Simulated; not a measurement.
# PdRb2I6, a composed functional: a self-consistent calculation at fixed positions

Program: an electronic-structure code (development build), plane waves with its own PAW datasets. The cell is a known structure type with other elements put in, then strained and with its atoms displaced. It was generated, and needn't be a real material.

## Input

Lengths are in Å, energies in eV and positions fractional. Keys for the starting density, mixing and convergence are left out.

```yaml
crystal:
  lattice:
    - [-4.388644, 4.446826, 4.588789]
    - [4.509113, -4.468085, 4.726637]
    - [4.526522, 4.605963, -4.609466]
  atoms:
    - { symbol: Pd, position: [0.024914, 0.020633, 0.032012] }
    - { symbol: Rb, position: [0.749936, 0.243474, 0.48298] }
    - { symbol: Rb, position: [0.267273, 0.757463, 0.483524] }
    - { symbol: I, position: [0.793003, 0.802446, 0.587386] }
    - { symbol: I, position: [0.795582, 0.221318, 0.997963] }
    - { symbol: I, position: [0.21026, 0.217814, 0.432314] }
    - { symbol: I, position: [0.221982, 0.820795, 0.035438] }
    - { symbol: I, position: [0.632645, 0.651358, 0.953637] }
    - { symbol: I, position: [0.344427, 0.391894, 0.018222] }
kpoints:
  mp_grid: { grid: [2, 2, 2], shift: [0, 0, 0] }
magnetization:
  spin_polarized: false
scf:
  occupations: { method: fermi_dirac }
hamiltonian:
  pseudopotentials: { kind: paw }
  xc: { exchange: pbe, correlation: pbe, exx: { coeff: 0.139 } }
basis:
  ecutwfc: 420
```

## Result

The hybrid ran on the mesh above. Its free energy and density were then corrected to a 3×3×3 mesh, by adding the change that a PBE run showed between the two meshes.

- Free energy: -58607.8353 eV per cell, -6511.9817 eV per atom (its zero depends on the PAW datasets)
- Valence electrons: 138
- k-points at the start of the run: 8
- Spin: not polarised

Electrons near each atom are the smooth valence density's integral over a sphere (radii in Å: Pd 1.40, Rb 1.40, I 1.40). The spheres may overlap, only waves up to 11 Å⁻¹ are summed, and the values aren't ionic charges.

| Atom | Electrons |
|---|---|
| Pd 1 | 17.25 |
| Rb 2 | 7.43 |
| Rb 3 | 7.43 |
| I 4 | 15.07 |
| I 5 | 15.09 |
| I 6 | 15.11 |
| I 7 | 15.15 |
| I 8 | 14.98 |
| I 9 | 14.99 |

Long-wave Fourier components of the smooth valence density, as its integral over the cell times exp(-iG·r), in electrons:

| h k l | d, Å | Re | Im |
|---|---|---|---|
| 0 1 0 | 6.569 | 13.5 | -1.04 |
| 0 1 -1 | 6.507 | 12.7 | 4.49 |
| 0 0 1 | 6.492 | 33.8 | -3.68 |
| 1 0 0 | 6.473 | 11.4 | -4.22 |
| 1 0 -1 | 6.400 | 20.6 | 1.67 |
| 1 -1 0 | 6.297 | 35.0 | 6.02 |
| 1 1 -1 | 4.657 | 46.9 | -0.38 |
| 1 -1 1 | 4.525 | 3.48 | 5.85 |
| 1 -1 -1 | 4.515 | 7.40 | -2.87 |
| 1 1 0 | 3.811 | 22.8 | -7.16 |
| 0 2 -1 | 3.783 | 21.3 | 2.02 |
| 0 1 1 | 3.775 | -13.8 | -3.82 |
| 1 0 1 | 3.759 | -18.3 | -6.85 |
| 1 1 -2 | 3.757 | 13.2 | 1.27 |

This state isn't known to be the ground state.
